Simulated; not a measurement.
# Ag6Se4Rb2, r2SCAN: a self-consistent calculation at fixed positions

Program: an electronic-structure code (development build), plane waves with its own PAW datasets. The cell is strained, with displaced atoms. It was generated, and needn't be a real material.

## Input

Lengths are in Å, energies in eV and positions fractional. Keys for the starting density, mixing and convergence are left out.

```yaml
crystal:
  lattice:
    - [-0.020858, 4.524194, -0.031738]
    - [8.479113, -2.301508, 0.015937]
    - [3.650967, 0.041296, -8.208121]
  atoms:
    - { symbol: Ag, position: [0.040577, 0.122433, 0.613509] }
    - { symbol: Ag, position: [0.94759, 0.875311, 0.393014] }
    - { symbol: Se, position: [0.537275, 0.032649, 0.789391] }
    - { symbol: Se, position: [0.509879, 0.984287, 0.211866] }
    - { symbol: Ag, position: [0.607092, 0.182339, 0.362714] }
    - { symbol: Ag, position: [0.437585, 0.822842, 0.648341] }
    - { symbol: Ag, position: [0.716917, 0.370571, 0.543601] }
    - { symbol: Ag, position: [0.325772, 0.632975, 0.431145] }
    - { symbol: Se, position: [0.184088, 0.410914, 0.302201] }
    - { symbol: Se, position: [0.819377, 0.625039, 0.70819] }
    - { symbol: Rb, position: [0.137645, 0.272432, 0.939336] }
    - { symbol: Rb, position: [0.875538, 0.732159, 0.054255] }
kpoints:
  mp_grid: { grid: [4, 3, 3], shift: [0.0, 0.0, 0.5] }
magnetization:
  spin_polarized: false
scf:
  occupations: { method: fermi_dirac, width: 0.0507 }
  lower_state_search: "off"
hamiltonian:
  pseudopotentials: { kind: paw }
  xc: r2scan
basis:
  ecutwfc: 500
```

## Result

- Free energy: -74097.8469 eV per cell, -6174.8206 eV per atom (its zero depends on the PAW datasets)
- Energy extrapolated to zero smearing: -74097.8468 eV per cell
- Valence electrons: 196
- k-points at the start of the run: 19
- Spin: not polarised

Electrons near each atom are the smooth valence density's integral over a sphere (radii in Å: Ag 1.40, Se 1.40, Rb 1.40). The spheres may overlap, only waves up to 11 Å⁻¹ are summed, and the values aren't ionic charges.

| Atom | Electrons |
|---|---|
| Ag 1 | 18.04 |
| Ag 2 | 18.01 |
| Se 3 | 15.09 |
| Se 4 | 15.05 |
| Ag 5 | 18.04 |
| Ag 6 | 18.04 |
| Ag 7 | 17.98 |
| Ag 8 | 18.00 |
| Se 9 | 15.00 |
| Se 10 | 14.97 |
| Rb 11 | 7.46 |
| Rb 12 | 7.45 |

Long-wave Fourier components of the smooth valence density, as its integral over the cell times exp(-iG·r), in electrons:

| h k l | d, Å | Re | Im |
|---|---|---|---|
| 0 0 1 | 8.207 | -70.0 | -0.73 |
| 0 1 0 | 7.737 | 20.8 | 1.32 |
| 0 1 1 | 7.303 | -2.34 | 4.86 |
| 0 1 -1 | 4.748 | 13.4 | -3.41 |
| 0 1 2 | 4.451 | -11.9 | -9.29 |
| 1 -1 0 | 4.359 | -24.4 | 8.68 |
| 1 0 0 | 4.325 | -14.1 | 9.66 |
| 0 2 1 | 4.224 | 28.2 | -7.36 |
| 0 0 2 | 4.104 | -14.2 | 5.79 |
| 1 0 1 | 4.045 | -12.9 | -3.00 |
| 1 -1 -1 | 4.021 | -2.56 | -7.09 |
| 0 2 0 | 3.869 | -1.54 | -2.88 |
| 1 -1 1 | 3.698 | 15.5 | 0.32 |
| 0 2 2 | 3.652 | -29.2 | 7.39 |

This state isn't known to be the ground state.
